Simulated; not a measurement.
# H4B4Tb2, PBE +U: a self-consistent calculation at fixed positions

Program: an electronic-structure code (development build), plane waves with its own PAW datasets. The cell is a known structure type with other elements put in, at an estimated volume. It was generated, and needn't be a real material.

## Input

Lengths are in Å, energies in eV and positions fractional. Keys for the starting density, mixing and convergence are left out.

```yaml
crystal:
  lattice:
    - [5.3302095, 0.0, 0.0]
    - [0.0, 5.3302095, 0.0]
    - [0.0, 0.0, 3.72987865]
  atoms:
    - { symbol: H, position: [0.161, 0.661, 0.5] }
    - { symbol: H, position: [0.339, 0.161, 0.5] }
    - { symbol: H, position: [0.839, 0.339, 0.5] }
    - { symbol: H, position: [0.661, 0.839, 0.5] }
    - { symbol: B, position: [0.361, 0.861, 0.5] }
    - { symbol: B, position: [0.139, 0.361, 0.5] }
    - { symbol: B, position: [0.639, 0.139, 0.5] }
    - { symbol: B, position: [0.861, 0.639, 0.5] }
    - { symbol: Tb, position: [0.0, 0.0, 0.0], spin: 6.0 }
    - { symbol: Tb, position: [0.5, 0.5, 0.0], spin: -6.0 }
kpoints:
  mp_grid: { grid: [4, 4, 5], shift: [0.5, 0.5, 0.0] }
magnetization:
  spin_polarized: true
scf:
  occupations: { method: fermi_dirac }
hamiltonian:
  pseudopotentials: { kind: paw }
  xc: pbe
  hubbard:
    projectors: all-electron-ortho-atomic
    sites: [{ species: Tb, l: f, u_eff: 3.13 }]
total_charge: -2
basis:
  ecutwfc: 420
```

## Result

- Free energy: -20546.7117 eV per cell, -2054.6712 eV per atom (its zero depends on the PAW datasets)
- Energy extrapolated to zero smearing: -20546.6407 eV per cell
- Valence electrons: 56
- k-points at the start of the run: 40 (the crystal's symmetry wasn't imposed)
- Spin: collinear
- Total spin moment of the cell: about 0.0 μB

Electrons near each atom are the smooth valence density's integral over a sphere (radii in Å: H 0.66, B 1.15, Tb 1.40). The spheres may overlap, only waves up to 11 Å⁻¹ are summed, and the values aren't ionic charges. The spin moments are the program's own, from other spheres that don't overlap.

| Atom | Electrons | Spin moment, μB |
|---|---|---|
| H 1 | 0.68 | 0.00 |
| H 2 | 0.68 | 0.00 |
| H 3 | 0.68 | 0.00 |
| H 4 | 0.68 | 0.00 |
| B 5 | 2.84 | 0.00 |
| B 6 | 2.84 | 0.00 |
| B 7 | 2.84 | 0.00 |
| B 8 | 2.84 | 0.00 |
| Tb 9 | 16.98 | 5.98 |
| Tb 10 | 16.98 | -5.98 |

Long-wave Fourier components of the smooth valence density, as its integral over the cell times exp(-iG·r), in electrons:

| h k l | d, Å | Re | Im |
|---|---|---|---|
| 1 1 0 | 3.769 | 23.0 | 0.00 |
| 1 -1 0 | 3.769 | 23.0 | 0.00 |
| 0 0 1 | 3.730 | 16.5 | 0.00 |
| 0 2 0 | 2.665 | 19.0 | 0.00 |
| 2 0 0 | 2.665 | 19.0 | 0.00 |
| 1 1 1 | 2.651 | 23.0 | 0.00 |
| 1 1 -1 | 2.651 | 23.0 | 0.00 |
| 1 -1 1 | 2.651 | 23.0 | 0.00 |
| 1 -1 -1 | 2.651 | 23.0 | 0.00 |
| 1 2 0 | 2.384 | 1.38 | 0.00 |
| 1 -2 0 | 2.384 | -1.38 | 0.00 |
| 2 1 0 | 2.384 | -1.38 | 0.00 |
| 2 -1 0 | 2.384 | 1.38 | 0.00 |
| 0 2 1 | 2.168 | 18.1 | 0.00 |

This state isn't known to be the ground state. An open f shell has many self-consistent states, and a run often ends in a higher one.
